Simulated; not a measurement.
# TbAs, PBE: a self-consistent calculation at fixed positions

Program: an electronic-structure code (development build), plane waves with its own PAW datasets. The cell is a known structure type with other elements put in, then strained and with its atoms displaced. It was generated, and needn't be a real material.

## Input

Lengths are in Å, energies in eV and positions fractional. Keys for the starting density, mixing and convergence are left out.

```yaml
crystal:
  lattice:
    - [0.073435, 2.904751, 2.968802]
    - [2.755816, 0.116831, 2.925406]
    - [2.843714, 2.949253, 0.028933]
  atoms:
    - { symbol: Tb, position: [0.473811, 0.482825, 0.526551] }
    - { symbol: As, position: [0.994895, 0.977238, 0.989959] }
kpoints:
  mp_grid: { grid: [6, 6, 5], shift: [0.0, 0.5, 0.0] }
magnetization:
  spin_polarized: true
scf:
  occupations: { method: fermi_dirac }
hamiltonian:
  pseudopotentials: { kind: paw }
  xc: pbe
basis:
  ecutwfc: 420
```

## Result

- Free energy: -14802.6803 eV per cell, -7401.3401 eV per atom (its zero depends on the PAW datasets)
- Energy extrapolated to zero smearing: -14802.6055 eV per cell
- Valence electrons: 34
- k-points at the start of the run: 90
- Spin: collinear
- Total spin moment of the cell: about 6.0 μB

Electrons near each atom are the smooth valence density's integral over a sphere (radii in Å: Tb 1.40, As 1.40). The spheres may overlap, only waves up to 11 Å⁻¹ are summed, and the values aren't ionic charges. The spin moments are the program's own, from other spheres that don't overlap.

| Atom | Electrons | Spin moment, μB |
|---|---|---|
| Tb 1 | 16.82 | 5.88 |
| As 2 | 14.33 | -0.02 |

Long-wave Fourier components of the smooth valence density, as its integral over the cell times exp(-iG·r), in electrons:

| h k l | d, Å | Re | Im |
|---|---|---|---|
| 1 1 1 | 3.378 | -1.85 | 1.27 |
| 0 0 1 | 3.336 | -1.44 | 2.76 |
| 1 0 0 | 3.259 | -1.39 | -1.67 |
| 0 1 0 | 3.196 | -1.56 | 0.21 |
| 1 1 0 | 2.932 | 20.7 | 4.78 |
| 1 0 1 | 2.864 | 20.8 | 0.91 |
| 0 1 1 | 2.760 | 20.0 | 1.34 |
| 2 1 1 | 2.075 | 14.8 | 4.11 |
| 1 1 2 | 2.047 | 14.7 | 1.68 |
| 0 1 -1 | 2.024 | 14.6 | 2.67 |
| 1 0 -1 | 2.016 | 14.4 | 2.27 |
| 1 2 1 | 2.003 | 14.1 | 4.27 |
| 1 -1 0 | 1.933 | 14.0 | -0.35 |
| 2 2 1 | 1.773 | -0.25 | 0.15 |

This state isn't known to be the ground state. An open f shell has many self-consistent states, and a run often ends in a higher one.
